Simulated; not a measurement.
# F6IrYRb2, a composed functional: a self-consistent calculation at fixed positions

Program: an electronic-structure code (development build), plane waves with its own PAW datasets. The cell is a known structure type with other elements put in, then strained and with its atoms displaced. It was generated, and needn't be a real material.

## Input

Lengths are in Å, energies in eV and positions fractional. Keys for the starting density, mixing and convergence are left out.

```yaml
crystal:
  lattice:
    - [0.188557, 4.369843, 4.359239]
    - [4.566759, 0.012016, 4.53578]
    - [4.45956, 4.439185, 0.119214]
  atoms:
    - { symbol: F, position: [0.749598, 0.248068, 0.237231] }
    - { symbol: F, position: [0.242978, 0.755072, 0.226707] }
    - { symbol: F, position: [0.254297, 0.745568, 0.75104] }
    - { symbol: F, position: [0.788493, 0.221439, 0.755379] }
    - { symbol: F, position: [0.242528, 0.242959, 0.759019] }
    - { symbol: F, position: [0.742338, 0.770543, 0.231153] }
    - { symbol: Ir, position: [0.467921, 0.518293, 0.499192] }
    - { symbol: "Y", position: [0.993694, 0.008989, 0.996523] }
    - { symbol: Rb, position: [0.274747, 0.270375, 0.212136] }
    - { symbol: Rb, position: [0.757493, 0.746841, 0.725717] }
kpoints:
  mp_grid: { grid: [2, 2, 2], shift: [0, 0, 0] }
magnetization:
  spin_polarized: false
scf:
  occupations: { method: methfessel_paxton, width: 0.0215 }
hamiltonian:
  pseudopotentials: { kind: paw }
  xc:
    exchange: pbe
    correlation: pbe
    exx: { coeff: 0.357, omega: 0.315 }
basis:
  ecutwfc: 420
```

## Result

The hybrid ran on the mesh above. Its free energy and density were then corrected to a 4×4×4 mesh, by adding the change that a PBE run showed between the two meshes.

- Free energy: -27186.8615 eV per cell, -2718.6862 eV per atom (its zero depends on the PAW datasets)
- Valence electrons: 88
- k-points at the start of the run: 8
- Spin: not polarised

Electrons near each atom are the smooth valence density's integral over a sphere (radii in Å: F 0.96, Ir 1.40, Y 1.40, Rb 1.40). The spheres may overlap, only waves up to 11 Å⁻¹ are summed, and the values aren't ionic charges.

| Atom | Electrons |
|---|---|
| F 1 | 6.77 |
| F 2 | 6.81 |
| F 3 | 6.78 |
| F 4 | 6.82 |
| F 5 | 6.79 |
| F 6 | 6.77 |
| Ir 7 | 15.75 |
| Y 8 | 9.32 |
| Rb 9 | 7.46 |
| Rb 10 | 7.46 |

Long-wave Fourier components of the smooth valence density, as its integral over the cell times exp(-iG·r), in electrons:

| h k l | d, Å | Re | Im |
|---|---|---|---|
| 1 1 1 | 5.203 | -2.58 | -1.07 |
| 0 1 0 | 5.185 | -4.56 | 1.26 |
| 0 0 1 | 5.019 | -2.60 | 0.37 |
| 1 0 0 | 4.915 | -4.74 | -2.53 |
| 0 1 1 | 4.411 | 21.3 | -2.62 |
| 1 0 1 | 4.398 | 21.0 | 3.79 |
| 1 1 0 | 4.380 | 21.5 | 2.59 |
| 1 2 1 | 3.218 | 14.1 | -0.14 |
| 1 1 2 | 3.144 | 13.5 | 2.02 |
| 0 1 -1 | 3.125 | 13.3 | -3.34 |
| 1 -1 0 | 3.085 | 12.9 | 6.54 |
| 2 1 1 | 3.082 | 12.8 | 2.78 |
| 1 0 -1 | 3.009 | 12.2 | -1.67 |
| 1 2 2 | 2.719 | -5.16 | 0.03 |

This state isn't known to be the ground state.
